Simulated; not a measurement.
# Te4Au2I2, a composed functional: a self-consistent calculation at fixed positions

Program: an electronic-structure code (development build), plane waves with its own PAW datasets. The cell is strained, with displaced atoms. It was generated, and needn't be a real material.

## Input

Lengths are in Å, energies in eV and positions fractional. Keys for the starting density, mixing and convergence are left out.

```yaml
crystal:
  lattice:
    - [4.243684, -0.045683, -0.026311]
    - [-0.141678, 13.007684, 0.024676]
    - [-0.030754, 0.0093, 4.684498]
  atoms:
    - { symbol: Te, position: [0.516007, 0.080884, 0.180387] }
    - { symbol: Te, position: [0.447359, 0.427273, 0.191486] }
    - { symbol: Te, position: [0.514338, 0.925975, 0.784373] }
    - { symbol: Te, position: [0.514363, 0.577673, 0.781101] }
    - { symbol: Au, position: [0.016996, 0.004642, 0.499135] }
    - { symbol: Au, position: [0.985491, 0.499606, 0.536435] }
    - { symbol: I, position: [0.028464, 0.24496, 0.711882] }
    - { symbol: I, position: [0.016426, 0.746645, 0.269838] }
kpoints:
  mp_grid: { grid: [3, 1, 3], shift: [0, 0, 0] }
magnetization:
  spin_polarized: false
scf:
  occupations: { method: fermi_dirac }
hamiltonian:
  pseudopotentials: { kind: paw }
  xc:
    exchange: pbe
    correlation: pbe
    exx: { coeff: 0.146, omega: 0.185 }
basis:
  ecutwfc: 420
```

## Result

The hybrid ran on the mesh above. Its free energy and density were then corrected to a 4×2×4 mesh, by adding the change that a PBE run showed between the two meshes.

- Free energy: -69263.7594 eV per cell, -8657.9699 eV per atom (its zero depends on the PAW datasets)
- Valence electrons: 136
- k-points at the start of the run: 5
- Spin: not polarised

Electrons near each atom are the smooth valence density's integral over a sphere (radii in Å: Te 1.40, Au 1.40, I 1.40). The spheres may overlap, only waves up to 11 Å⁻¹ are summed, and the values aren't ionic charges.

| Atom | Electrons |
|---|---|
| Te 1 | 13.98 |
| Te 2 | 13.98 |
| Te 3 | 14.02 |
| Te 4 | 14.06 |
| Au 5 | 17.85 |
| Au 6 | 17.92 |
| I 7 | 15.04 |
| I 8 | 15.05 |

Long-wave Fourier components of the smooth valence density, as its integral over the cell times exp(-iG·r), in electrons:

| h k l | d, Å | Re | Im |
|---|---|---|---|
| 0 1 0 | 13.005 | -0.04 | -0.73 |
| 0 2 0 | 6.503 | 35.7 | -3.66 |
| 0 0 1 | 4.684 | -20.4 | 4.56 |
| 0 1 1 | 4.412 | 5.05 | -2.34 |
| 0 1 -1 | 4.402 | -4.35 | 1.97 |
| 0 3 0 | 4.335 | -1.46 | -1.46 |
| 1 0 0 | 4.243 | 8.39 | -4.36 |
| 1 -1 0 | 4.059 | 2.74 | 1.91 |
| 1 1 0 | 4.008 | -3.23 | 1.04 |
| 0 2 1 | 3.807 | -15.3 | 4.59 |
| 0 2 -1 | 3.794 | -15.7 | -4.01 |
| 1 -2 0 | 3.589 | -23.8 | 3.23 |
| 1 2 0 | 3.519 | -16.8 | 1.97 |
| 0 4 0 | 3.251 | 33.1 | 1.96 |

This state isn't known to be the ground state.
